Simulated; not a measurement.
# La2Ge2Au2, RPBE: a self-consistent calculation at fixed positions

Program: an electronic-structure code (development build), plane waves with its own PAW datasets. The cell is a crystal's, with a point defect. It was generated, and needn't be a real material.

## Input

Lengths are in Å, energies in eV and positions fractional. Keys for the starting density, mixing and convergence are left out.

```yaml
crystal:
  lattice:
    - [4.571989, 0.020185, -0.026761]
    - [-2.268514, 3.947501, -0.093079]
    - [-0.048943, -0.224822, 8.262133]
  atoms:
    - { symbol: La, position: [0.97706, 0.972748, 0.01414] }
    - { symbol: La, position: [0.072862, 0.015682, 0.499793] }
    - { symbol: Ge, position: [0.390905, 0.69276, 0.232224] }
    - { symbol: Au, position: [0.636623, 0.369336, 0.747761] }
    - { symbol: Ge, position: [0.251397, 0.607876, 0.763403] }
    - { symbol: Au, position: [0.691168, 0.356408, 0.285743] }
kpoints:
  mp_grid: { grid: [5, 5, 2], shift: [0.5, 0.0, 0.5] }
magnetization:
  spin_polarized: false
scf:
  occupations: { method: fermi_dirac }
  lower_state_search: "off"
hamiltonian:
  pseudopotentials: { kind: paw }
  xc: rpbe
basis:
  ecutwfc: 420
```

## Result

- Free energy: -47452.2728 eV per cell, -7908.7121 eV per atom (its zero depends on the PAW datasets)
- Energy extrapolated to zero smearing: -47452.2178 eV per cell
- Valence electrons: 88
- k-points at the start of the run: 25
- Spin: not polarised

Electrons near each atom are the smooth valence density's integral over a sphere (radii in Å: La 1.40, Ge 1.40, Au 1.40). The spheres may overlap, only waves up to 11 Å⁻¹ are summed, and the values aren't ionic charges.

| Atom | Electrons |
|---|---|
| La 1 | 8.17 |
| La 2 | 8.19 |
| Ge 3 | 12.97 |
| Au 4 | 17.98 |
| Ge 5 | 13.03 |
| Au 6 | 17.94 |

Long-wave Fourier components of the smooth valence density, as the integral over the cell of the density times exp(-iG·r), in electrons:

| h k l | d, Å | Re | Im |
|---|---|---|---|
| 0 0 1 | 8.253 | -1.67 | -0.37 |
| 0 0 2 | 4.126 | -37.6 | 4.25 |
| 1 0 0 | 3.972 | -12.1 | 4.10 |
| 0 1 0 | 3.953 | -19.6 | -3.73 |
| 1 -1 0 | 3.943 | -7.95 | -9.36 |
| 0 1 -1 | 3.643 | -2.11 | 11.8 |
| 1 0 -1 | 3.632 | -5.37 | -5.15 |
| 1 -1 1 | 3.582 | 4.69 | 7.85 |
| 1 -1 -1 | 3.535 | -2.87 | 4.75 |
| 1 0 1 | 3.528 | 6.71 | 1.99 |
| 0 1 1 | 3.493 | 3.66 | -0.44 |
| 0 1 -2 | 2.935 | 27.5 | 6.18 |
| 1 0 -2 | 2.916 | 29.5 | -3.57 |
| 1 -1 2 | 2.876 | 26.8 | -0.83 |

This state isn't known to be the ground state.
